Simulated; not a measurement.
# Ge4K2Mo, a composed functional: a self-consistent calculation at fixed positions

Program: an electronic-structure code (development build), plane waves with its own PAW datasets. The cell is a known structure type with other elements put in, at an estimated volume. It was generated, and needn't be a real material.

## Input

Lengths are in Å, energies in eV and positions fractional. Keys for the starting density, mixing and convergence are left out.

```yaml
crystal:
  lattice:
    - [0.0, 4.711356, 0.0]
    - [4.711356, 0.0, 0.0]
    - [2.355678, 2.355678, -7.13496]
  atoms:
    - { symbol: Ge, position: [0.151, 0.151, 0.698] }
    - { symbol: Ge, position: [0.849, 0.849, 0.302] }
    - { symbol: Ge, position: [0.5, 0.0, 0.0] }
    - { symbol: Ge, position: [0.0, 0.5, 0.0] }
    - { symbol: K, position: [0.352, 0.352, 0.296] }
    - { symbol: K, position: [0.648, 0.648, 0.704] }
    - { symbol: Mo, position: [0.0, 0.0, 0.0] }
kpoints:
  mp_grid: { grid: [4, 4, 3], shift: [0.5, 0.5, 0.5] }
magnetization:
  spin_polarized: false
scf:
  occupations: { method: cold, width: 0.1245 }
  lower_state_search: "off"
hamiltonian:
  pseudopotentials: { kind: paw }
  xc: { exchange: { pbe: 0.27, rpbe: 0.73 }, correlation: lda }
basis:
  ecutwfc: 420
```

## Result

- Free energy: -25464.7925 eV per cell, -3637.8275 eV per atom (its zero depends on the PAW datasets)
- Energy extrapolated to zero smearing: -25464.7828 eV per cell
- Valence electrons: 88
- k-points at the start of the run: 16
- Spin: not polarised

Electrons near each atom are the smooth valence density's integral over a sphere (radii in Å: Ge 1.40, K 1.40, Mo 1.40). The spheres may overlap, only waves up to 11 Å⁻¹ are summed, and the values aren't ionic charges.

| Atom | Electrons |
|---|---|
| Ge 1 | 13.25 |
| Ge 2 | 13.25 |
| Ge 3 | 13.20 |
| Ge 4 | 13.20 |
| K 5 | 7.98 |
| K 6 | 7.98 |
| Mo 7 | 13.74 |

Long-wave Fourier components of the smooth valence density, as its integral over the cell times exp(-iG·r), in electrons:

| h k l | d, Å | Re | Im |
|---|---|---|---|
| 0 0 1 | 7.135 | 25.5 | 0.00 |
| 0 1 0 | 4.474 | 16.3 | 0.00 |
| 0 1 1 | 4.474 | 16.3 | 0.00 |
| 1 0 0 | 4.474 | 16.3 | 0.00 |
| 1 0 1 | 4.474 | 16.3 | 0.00 |
| 0 0 2 | 3.567 | 3.92 | 0.00 |
| 0 1 2 | 3.347 | -0.57 | 0.00 |
| 0 1 -1 | 3.347 | -0.57 | 0.00 |
| 1 0 2 | 3.347 | -0.57 | 0.00 |
| 1 0 -1 | 3.347 | -0.57 | 0.00 |
| 1 1 1 | 3.331 | 19.8 | 0.00 |
| 1 -1 0 | 3.331 | 19.8 | 0.00 |
| 1 1 0 | 3.019 | -20.7 | 0.00 |
| 1 1 2 | 3.019 | -20.7 | 0.00 |

This state isn't known to be the ground state.
